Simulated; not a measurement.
# Sb4Rh8, revPBE: a self-consistent calculation at fixed positions

Program: an electronic-structure code (development build), plane waves with its own PAW datasets. The cell matches entry 7222905 of the Crystallography Open Database, at 1.045 times its volume per atom.

## Input

Lengths are in Å, energies in eV and positions fractional. Keys for the starting density, mixing and convergence are left out.

```yaml
crystal:
  lattice:
    - [5.820386, 0.0, 0.0]
    - [0.0, 4.242509, 0.0]
    - [0.0, 0.0, 8.065943]
  atoms:
    - { symbol: Sb, position: [0.2861, 0.25, 0.1079] }
    - { symbol: Sb, position: [0.2139, 0.75, 0.6079] }
    - { symbol: Sb, position: [0.7861, 0.25, 0.3921] }
    - { symbol: Sb, position: [0.7139, 0.75, 0.8921] }
    - { symbol: Rh, position: [0.9591, 0.25, 0.7032] }
    - { symbol: Rh, position: [0.5409, 0.75, 0.2032] }
    - { symbol: Rh, position: [0.4591, 0.25, 0.7968] }
    - { symbol: Rh, position: [0.0409, 0.75, 0.2968] }
    - { symbol: Rh, position: [0.8384, 0.25, 0.0677] }
    - { symbol: Rh, position: [0.6616, 0.75, 0.5677] }
    - { symbol: Rh, position: [0.3384, 0.25, 0.4323] }
    - { symbol: Rh, position: [0.1616, 0.75, 0.9323] }
kpoints:
  mp_grid: { grid: [3, 4, 3], shift: [0.0, 0.5, 0.0] }
magnetization:
  spin_polarized: false
scf:
  occupations: { method: fermi_dirac }
  lower_state_search: "off"
hamiltonian:
  pseudopotentials: { kind: paw }
  xc: revpbe
basis:
  ecutwfc: 420
```

## Result

- Free energy: -77232.4719 eV per cell, -6436.0393 eV per atom (its zero depends on the PAW datasets)
- Energy extrapolated to zero smearing: -77232.3329 eV per cell
- Valence electrons: 196
- k-points at the start of the run: 8
- Spin: not polarised

Electrons near each atom are the smooth valence density's integral over a sphere (radii in Å: Sb 1.40, Rh 1.40). The spheres may overlap, only waves up to 11 Å⁻¹ are summed, and the values aren't ionic charges.

| Atom | Electrons |
|---|---|
| Sb 1 | 13.34 |
| Sb 2 | 13.34 |
| Sb 3 | 13.34 |
| Sb 4 | 13.34 |
| Rh 5 | 16.24 |
| Rh 6 | 16.24 |
| Rh 7 | 16.24 |
| Rh 8 | 16.24 |
| Rh 9 | 16.37 |
| Rh 10 | 16.37 |
| Rh 11 | 16.37 |
| Rh 12 | 16.37 |

Long-wave Fourier components of the smooth valence density, as its integral over the cell times exp(-iG·r), in electrons:

| h k l | d, Å | Re | Im |
|---|---|---|---|
| 1 0 1 | 4.720 | 2.98 | 0.00 |
| 1 0 -1 | 4.720 | 2.98 | 0.00 |
| 0 0 2 | 4.033 | 0.30 | 0.00 |
| 0 1 1 | 3.755 | 1.28 | 0.00 |
| 0 1 -1 | 3.755 | -1.28 | 0.00 |
| 1 0 2 | 3.315 | -0.13 | 0.00 |
| 1 0 -2 | 3.315 | 0.13 | 0.00 |
| 1 1 1 | 3.155 | 3.36 | 0.00 |
| 1 1 -1 | 3.155 | 3.36 | 0.00 |
| 1 -1 1 | 3.155 | -3.36 | 0.00 |
| 1 -1 -1 | 3.155 | -3.36 | 0.00 |
| 2 0 0 | 2.910 | -13.0 | 0.00 |
| 2 0 1 | 2.737 | 5.08 | 0.00 |
| 2 0 -1 | 2.737 | -5.08 | 0.00 |

This state isn't known to be the ground state.
